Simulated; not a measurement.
# Co4Cr2Ga2, a composed functional: a self-consistent calculation at fixed positions

Program: an electronic-structure code (development build), plane waves with its own PAW datasets. The cell is strained, with displaced atoms. It was generated, and needn't be a real material.

## Input

Lengths are in Å, energies in eV and positions fractional. Keys for the starting density, mixing and convergence are left out.

```yaml
crystal:
  lattice:
    - [-5.798429, 2.728149, 2.963561]
    - [2.950637, 0.10326, 2.963147]
    - [3.038208, 2.990446, 0.015689]
  atoms:
    - { symbol: Co, position: [0.113529, 0.409002, 0.346149] }
    - { symbol: Co, position: [0.631038, 0.891961, 0.852292] }
    - { symbol: Co, position: [0.369522, 0.148559, 0.13296] }
    - { symbol: Co, position: [0.905671, 0.52692, 0.689914] }
    - { symbol: Cr, position: [0.9839, 0.951213, 0.045976] }
    - { symbol: Cr, position: [0.506545, 0.507522, 0.565234] }
    - { symbol: Ga, position: [0.260976, 0.759447, 0.767768] }
    - { symbol: Ga, position: [0.732506, 0.240448, 0.226552] }
kpoints:
  mp_grid: { grid: [3, 5, 5], shift: [0.0, 0.0, 0.0] }
magnetization:
  spin_polarized: false
scf:
  occupations: { method: cold, width: 0.1851 }
  lower_state_search: "off"
hamiltonian:
  pseudopotentials: { kind: paw }
  xc: { exchange: r2scan, correlation: pbesol }
basis:
  ecutwfc: 500
```

## Result

- Free energy: -34903.0985 eV per cell, -4362.8873 eV per atom (its zero depends on the PAW datasets)
- Energy extrapolated to zero smearing: -34903.0918 eV per cell
- Valence electrons: 122
- k-points at the start of the run: 38
- Spin: not polarised

Electrons near each atom are the smooth valence density's integral over a sphere (radii in Å: Co 1.39, Cr 1.40, Ga 1.40). The spheres may overlap, only waves up to 11 Å⁻¹ are summed, and the values aren't ionic charges.

| Atom | Electrons |
|---|---|
| Co 1 | 16.92 |
| Co 2 | 17.06 |
| Co 3 | 16.90 |
| Co 4 | 17.03 |
| Cr 5 | 13.67 |
| Cr 6 | 13.46 |
| Ga 7 | 12.47 |
| Ga 8 | 12.48 |

Long-wave Fourier components of the smooth valence density, as the integral over the cell of the density times exp(-iG·r), in electrons:

| h k l | d, Å | Re | Im |
|---|---|---|---|
| 1 0 0 | 6.645 | 1.37 | 0.28 |
| 1 -1 -1 | 3.613 | 7.20 | 0.44 |
| 0 0 1 | 3.555 | 7.60 | 3.51 |
| 0 1 0 | 3.534 | -5.49 | -3.89 |
| 0 1 1 | 3.471 | 0.21 | -4.19 |
| 1 0 -1 | 3.447 | 7.34 | 7.60 |
| 2 0 0 | 3.323 | 5.86 | -0.41 |
| 1 -1 0 | 3.310 | -11.3 | 1.40 |
| 1 1 0 | 2.959 | -13.2 | 3.12 |
| 2 -1 -1 | 2.942 | -11.6 | 8.49 |
| 1 0 1 | 2.895 | -12.5 | -2.27 |
| 2 0 -1 | 2.726 | -1.82 | 2.18 |
| 1 1 1 | 2.725 | 7.02 | 7.16 |
| 2 -1 0 | 2.602 | -13.6 | -3.45 |

This state isn't known to be the ground state. Spin polarisation was switched off, and a magnetic state may lie much lower.
